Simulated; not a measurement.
# Cl6Sc2, PBE: a self-consistent calculation at fixed positions

Program: an electronic-structure code (development build), plane waves with its own PAW datasets. The cell is a known structure type with other elements put in, at an estimated volume. It was generated, and needn't be a real material.

## Input

Lengths are in Å, energies in eV and positions fractional. Keys for the starting density, mixing and convergence are left out.

```yaml
crystal:
  lattice:
    - [7.1665, 0.0, 0.0]
    - [-3.58325, 6.206371, 0.0]
    - [0.0, 0.0, 4.090982]
  atoms:
    - { symbol: Cl, position: [0.3877, 0.3019, 0.25] }
    - { symbol: Cl, position: [0.0858, 0.3877, 0.75] }
    - { symbol: Cl, position: [0.6981, 0.0858, 0.25] }
    - { symbol: Cl, position: [0.6123, 0.6981, 0.75] }
    - { symbol: Cl, position: [0.9142, 0.6123, 0.25] }
    - { symbol: Cl, position: [0.3019, 0.9142, 0.75] }
    - { symbol: Sc, position: [0.3333, 0.6667, 0.25] }
    - { symbol: Sc, position: [0.6666, 0.3333, 0.75] }
kpoints:
  mp_grid: { grid: [3, 3, 5], shift: [0.0, 0.0, 0.0] }
magnetization:
  spin_polarized: false
scf:
  occupations: { method: tetrahedron }
  lower_state_search: "off"
hamiltonian:
  pseudopotentials: { kind: paw }
  xc: pbe
basis:
  ecutwfc: 420
```

## Result

- Free energy: -10763.4328 eV per cell, -1345.4291 eV per atom (its zero depends on the PAW datasets)
- Valence electrons: 64
- k-points at the start of the run: 15
- Spin: not polarised

Electrons near each atom are the smooth valence density's integral over a sphere (radii in Å: Cl 1.28, Sc 1.40). The spheres may overlap, only waves up to 11 Å⁻¹ are summed, and the values aren't ionic charges.

| Atom | Electrons |
|---|---|
| Cl 1 | 6.20 |
| Cl 2 | 6.20 |
| Cl 3 | 6.20 |
| Cl 4 | 6.20 |
| Cl 5 | 6.20 |
| Cl 6 | 6.20 |
| Sc 7 | 9.16 |
| Sc 8 | 9.16 |

Long-wave Fourier components of the smooth valence density, as the integral over the cell of the density times exp(-iG·r), in electrons:

| h k l | d, Å | Re | Im |
|---|---|---|---|
| 1 0 0 | 6.206 | -11.7 | 0.00 |
| 1 -1 0 | 6.206 | -11.7 | 0.00 |
| 0 1 0 | 6.206 | -11.7 | 0.00 |
| 2 -1 0 | 3.583 | 4.24 | 0.01 |
| 1 1 0 | 3.583 | 4.24 | 0.00 |
| 1 -2 0 | 3.583 | 4.24 | 0.00 |
| 1 0 1 | 3.416 | -5.01 | 0.00 |
| 1 0 -1 | 3.416 | 5.01 | 0.00 |
| 1 -1 1 | 3.416 | 5.01 | 0.00 |
| 1 -1 -1 | 3.416 | -5.01 | 0.00 |
| 0 1 1 | 3.416 | 5.01 | 0.00 |
| 0 1 -1 | 3.416 | -5.01 | 0.00 |
| 2 0 0 | 3.103 | -7.37 | 0.00 |
| 2 -2 0 | 3.103 | -7.37 | 0.00 |

This state isn't known to be the ground state.
